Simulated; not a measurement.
# Pb2Sr2, PBE: a self-consistent calculation at fixed positions

Program: an electronic-structure code (development build), plane waves with its own PAW datasets. The cell is strained, with displaced atoms. It was generated, and needn't be a real material.

## Input

Lengths are in Å, energies in eV and positions fractional. Keys for the starting density, mixing and convergence are left out.

```yaml
crystal:
  lattice:
    - [5.059588, -0.028942, 0.013121]
    - [2.565063, -6.41189, 0.090341]
    - [-0.012153, 0.063682, -4.735943]
  atoms:
    - { symbol: Pb, position: [0.415549, 0.200732, 0.73344] }
    - { symbol: Pb, position: [0.639734, 0.773255, 0.347227] }
    - { symbol: Sr, position: [0.133161, 0.708217, 0.790036] }
    - { symbol: Sr, position: [0.86501, 0.256841, 0.230092] }
kpoints:
  mp_grid: { grid: [4, 3, 4], shift: [0.5, 0.5, 0.5] }
magnetization:
  spin_polarized: false
scf:
  occupations: { method: fermi_dirac }
  lower_state_search: "off"
hamiltonian:
  pseudopotentials: { kind: paw }
  xc: pbe
basis:
  ecutwfc: 420
```

## Result

- Free energy: -30902.8458 eV per cell, -7725.7114 eV per atom (its zero depends on the PAW datasets)
- Energy extrapolated to zero smearing: -30902.8026 eV per cell
- Valence electrons: 48
- k-points at the start of the run: 24
- Spin: not polarised

Electrons near each atom are the smooth valence density's integral over a sphere (radii in Å: Pb 1.40, Sr 1.40). The spheres may overlap, only waves up to 11 Å⁻¹ are summed, and the values aren't ionic charges.

| Atom | Electrons |
|---|---|
| Pb 1 | 12.06 |
| Pb 2 | 12.06 |
| Sr 3 | 8.02 |
| Sr 4 | 8.00 |

Long-wave Fourier components of the smooth valence density, as its integral over the cell times exp(-iG·r), in electrons:

| h k l | d, Å | Re | Im |
|---|---|---|---|
| 0 1 0 | 6.395 | 3.00 | 0.18 |
| 0 0 1 | 4.735 | -4.70 | 1.72 |
| 1 1 0 | 4.723 | -8.33 | 2.58 |
| 1 0 0 | 4.687 | -6.81 | 2.84 |
| 0 1 -1 | 3.854 | -6.61 | -4.20 |
| 0 1 1 | 3.758 | 3.69 | -3.18 |
| 1 1 -1 | 3.368 | 22.7 | 3.87 |
| 1 0 1 | 3.340 | 21.9 | -6.50 |
| 1 0 -1 | 3.322 | -11.8 | -0.88 |
| 1 1 1 | 3.320 | -10.8 | 1.22 |
| 1 2 0 | 3.278 | -2.01 | -2.00 |
| 1 -1 0 | 3.243 | -1.23 | -0.97 |
| 0 2 0 | 3.198 | -23.4 | -4.39 |
| 1 2 -1 | 2.725 | 11.9 | 3.08 |

This state isn't known to be the ground state.
